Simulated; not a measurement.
# PdLu3, r2SCAN: a self-consistent calculation at fixed positions

Program: an electronic-structure code (development build), plane waves with its own PAW datasets. The system is an isolated atom, molecule or cluster in a periodic box.

## Input

Lengths are in Å, energies in eV and positions fractional. Keys for the starting density, mixing and convergence are left out.

```yaml
crystal:
  lattice:
    - [11.714397, 0.0, 0.0]
    - [0.0, 14.662807, 0.0]
    - [0.0, 0.0, 14.470315]
  atoms:
    - { symbol: Pd, position: [0.450823034, 0.492806405, 0.47394652], spin: 1 }
    - { symbol: Lu, position: [0.516896388, 0.36017114, 0.605138179] }
    - { symbol: Lu, position: [0.549176966, 0.63982886, 0.364962323] }
    - { symbol: Lu, position: [0.471180905, 0.599151289, 0.635037677] }
kpoints:
  mp_grid: { grid: [1, 1, 1], shift: [0.0, 0.0, 0.0] }
magnetization:
  spin_polarized: true
scf:
  occupations: { method: fermi_dirac }
hamiltonian:
  pseudopotentials: { kind: paw }
  xc: r2scan
total_charge: -1
basis:
  ecutwfc: 500
```

## Result

- Free energy: -51208.9713 eV per cell, -12802.2428 eV per atom (its zero depends on the PAW datasets)
- Energy extrapolated to zero smearing: -51208.9251 eV per cell
- Valence electrons: 94
- k-points at the start of the run: 1
- Spin: collinear
- Total spin moment of the cell: about 1.9 μB

Electrons near each atom are the smooth valence density's integral over a sphere (radii in Å: Pd 1.40, Lu 1.40). The spheres may overlap, only waves up to 11 Å⁻¹ are summed, and the values aren't ionic charges. The spin moments are the program's own, from other spheres that don't overlap.

| Atom | Electrons | Spin moment, μB |
|---|---|---|
| Pd 1 | 17.21 | 0.00 |
| Lu 2 | 22.63 | 0.20 |
| Lu 3 | 22.63 | 0.27 |
| Lu 4 | 22.63 | 0.18 |

Long-wave Fourier components of the smooth valence density, as its integral over the cell times exp(-iG·r), in electrons:

| h k l | d, Å | Re | Im |
|---|---|---|---|
| 0 1 0 | 14.663 | -69.2 | 13.6 |
| 0 0 1 | 14.470 | -69.5 | 12.2 |
| 1 0 0 | 11.714 | -87.9 | 0.21 |
| 0 1 1 | 10.299 | 66.9 | -15.9 |
| 0 1 -1 | 10.299 | 37.7 | 3.59 |
| 1 1 0 | 9.152 | 63.4 | -9.53 |
| 1 -1 0 | 9.152 | 66.2 | 14.7 |
| 1 0 1 | 9.105 | 71.3 | -11.1 |
| 1 0 -1 | 9.105 | 59.0 | 13.6 |
| 1 1 1 | 7.735 | -66.0 | 19.0 |
| 1 1 -1 | 7.735 | -30.7 | -14.7 |
| 1 -1 1 | 7.735 | -40.4 | -5.81 |
| 1 -1 -1 | 7.735 | -59.2 | -11.2 |
| 0 2 0 | 7.331 | 15.7 | -20.2 |

This state isn't known to be the ground state.
